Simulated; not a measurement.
# Ca7S8, PBE: a self-consistent calculation at fixed positions

Program: an electronic-structure code (development build), plane waves with its own PAW datasets. The cell is a crystal's, with a point defect. It was generated, and needn't be a real material.

## Input

Lengths are in Å, energies in eV and positions fractional. Keys for the starting density, mixing and convergence are left out.

```yaml
crystal:
  lattice:
    - [0.0, 5.70802664, 5.70802664]
    - [5.70802664, 0.0, 5.70802664]
    - [5.70802664, 5.70802664, 0.0]
  atoms:
    - { symbol: Ca, position: [0.0, 0.0, 0.5] }
    - { symbol: Ca, position: [0.0, 0.5, 0.0] }
    - { symbol: Ca, position: [0.0, 0.5, 0.5] }
    - { symbol: Ca, position: [0.5, 0.0, 0.0] }
    - { symbol: Ca, position: [0.5, 0.0, 0.5] }
    - { symbol: Ca, position: [0.5, 0.5, 0.0] }
    - { symbol: Ca, position: [0.5, 0.5, 0.5] }
    - { symbol: S, position: [0.25, 0.25, 0.25] }
    - { symbol: S, position: [0.256257986, 0.256257986, 0.743742014], spin: 0.3333 }
    - { symbol: S, position: [0.256257986, 0.743742014, 0.256257986], spin: 0.3333 }
    - { symbol: S, position: [0.256257986, 0.743742014, 0.743742014], spin: 0.3333 }
    - { symbol: S, position: [0.743742014, 0.256257986, 0.256257986], spin: 0.3333 }
    - { symbol: S, position: [0.743742014, 0.256257986, 0.743742014], spin: 0.3333 }
    - { symbol: S, position: [0.743742014, 0.743742014, 0.256257986], spin: 0.3333 }
    - { symbol: S, position: [0.75, 0.75, 0.75] }
kpoints:
  mp_grid: { grid: [3, 3, 3], shift: [0.0, 0.0, 0.0] }
magnetization:
  spin_polarized: true
scf:
  occupations: { method: fermi_dirac, width: 0.0101 }
hamiltonian:
  pseudopotentials: { kind: paw }
  xc: pbe
basis:
  ecutwfc: 420
```

## Result

- Free energy: -19961.9681 eV per cell, -1330.7979 eV per atom (its zero depends on the PAW datasets)
- Energy extrapolated to zero smearing: -19961.9660 eV per cell
- Valence electrons: 118
- k-points at the start of the run: 4
- Spin: collinear
- Total spin moment of the cell: about 1.2 μB

Electrons near each atom are the smooth valence density's integral over a sphere (radii in Å: Ca 1.40, S 1.32). The spheres may overlap, only waves up to 11 Å⁻¹ are summed, and the values aren't ionic charges. The spin moments are the program's own, from other spheres that don't overlap.

| Atom | Electrons | Spin moment, μB |
|---|---|---|
| Ca 1 | 8.44 | 0.00 |
| Ca 2 | 8.44 | 0.00 |
| Ca 3 | 8.44 | 0.00 |
| Ca 4 | 8.44 | 0.00 |
| Ca 5 | 8.44 | 0.00 |
| Ca 6 | 8.44 | 0.00 |
| Ca 7 | 8.55 | 0.01 |
| S 8 | 5.38 | 0.01 |
| S 9 | 5.29 | 0.15 |
| S 10 | 5.29 | 0.15 |
| S 11 | 5.29 | 0.15 |
| S 12 | 5.29 | 0.15 |
| S 13 | 5.29 | 0.15 |
| S 14 | 5.29 | 0.15 |
| S 15 | 5.38 | 0.01 |

Long-wave Fourier components of the smooth valence density, as its integral over the cell times exp(-iG·r), in electrons:

| h k l | d, Å | Re | Im |
|---|---|---|---|
| 0 1 0 | 6.591 | -9.70 | 0.00 |
| 1 0 0 | 6.591 | -9.70 | 0.00 |
| 0 0 1 | 6.591 | -9.70 | 0.00 |
| 1 1 1 | 6.591 | -9.70 | 0.00 |
| 0 1 1 | 5.708 | -7.95 | 0.00 |
| 1 0 1 | 5.708 | -7.95 | 0.00 |
| 1 1 0 | 5.708 | -7.95 | 0.00 |
| 0 1 -1 | 4.036 | -6.68 | 0.00 |
| 1 0 -1 | 4.036 | -6.68 | 0.00 |
| 1 1 2 | 4.036 | -6.68 | 0.00 |
| 1 2 1 | 4.036 | -6.68 | 0.00 |
| 1 -1 0 | 4.036 | -6.68 | 0.00 |
| 2 1 1 | 4.036 | -6.68 | 0.00 |
| 0 1 2 | 3.442 | -5.90 | 0.00 |

This state isn't known to be the ground state.
